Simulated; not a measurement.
# Se4Tl2Hg2, BLYP: a self-consistent calculation at fixed positions

Program: an electronic-structure code (development build), plane waves with its own PAW datasets. The cell is a known structure type with other elements put in, at an estimated volume. It was generated, and needn't be a real material.

## Input

Lengths are in Å, energies in eV and positions fractional. Keys for the starting density, mixing and convergence are left out.

```yaml
crystal:
  lattice:
    - [0.0, 6.03167, 0.0]
    - [6.03167, 0.0, 0.0]
    - [3.015835, 3.015835, -5.998126]
  atoms:
    - { symbol: Se, position: [0.375, 0.355, 0.75] }
    - { symbol: Se, position: [0.645, 0.125, 0.25] }
    - { symbol: Se, position: [0.875, 0.895, 0.75] }
    - { symbol: Se, position: [0.105, 0.625, 0.25] }
    - { symbol: Tl, position: [0.5, 0.5, 0.0] }
    - { symbol: Tl, position: [0.25, 0.75, 0.5] }
    - { symbol: Hg, position: [0.0, 0.0, 0.0] }
    - { symbol: Hg, position: [0.75, 0.25, 0.5] }
kpoints:
  mp_grid: { grid: [4, 4, 3], shift: [0.5, 0.5, 0.0] }
magnetization:
  spin_polarized: false
scf:
  occupations: { method: fermi_dirac }
  lower_state_search: "off"
hamiltonian:
  pseudopotentials: { kind: paw }
  xc: blyp
basis:
  ecutwfc: 420
```

## Result

- Free energy: -72545.4974 eV per cell, -9068.1872 eV per atom (its zero depends on the PAW datasets)
- Energy extrapolated to zero smearing: -72545.4435 eV per cell
- Valence electrons: 130
- k-points at the start of the run: 16
- Spin: not polarised

Electrons near each atom are the smooth valence density's integral over a sphere (radii in Å: Se 1.40, Tl 1.40, Hg 1.40). The spheres may overlap, only waves up to 11 Å⁻¹ are summed, and the values aren't ionic charges.

| Atom | Electrons |
|---|---|
| Se 1 | 15.19 |
| Se 2 | 15.19 |
| Se 3 | 15.19 |
| Se 4 | 15.19 |
| Tl 5 | 11.41 |
| Tl 6 | 11.41 |
| Hg 7 | 18.80 |
| Hg 8 | 18.80 |

Long-wave Fourier components of the smooth valence density, as its integral over the cell times exp(-iG·r), in electrons:

| h k l | d, Å | Re | Im |
|---|---|---|---|
| 0 1 0 | 5.389 | 9.10 | -9.10 |
| 0 1 1 | 5.389 | 9.10 | 9.10 |
| 1 0 0 | 5.389 | 9.10 | 9.10 |
| 1 0 1 | 5.389 | 9.10 | -9.10 |
| 1 1 0 | 3.476 | 43.7 | 47.2 |
| 1 1 2 | 3.476 | 43.7 | -47.2 |
| 1 -1 1 | 3.476 | 43.7 | 47.2 |
| 1 -1 -1 | 3.476 | 43.7 | -47.2 |
| 0 1 2 | 3.333 | 3.79 | -3.79 |
| 0 1 -1 | 3.333 | 3.79 | 3.79 |
| 1 0 2 | 3.333 | 3.79 | 3.79 |
| 1 0 -1 | 3.333 | 3.79 | -3.79 |
| 0 2 1 | 3.016 | -4.09 | 0.00 |
| 2 0 1 | 3.016 | -4.09 | 0.00 |

This state isn't known to be the ground state.
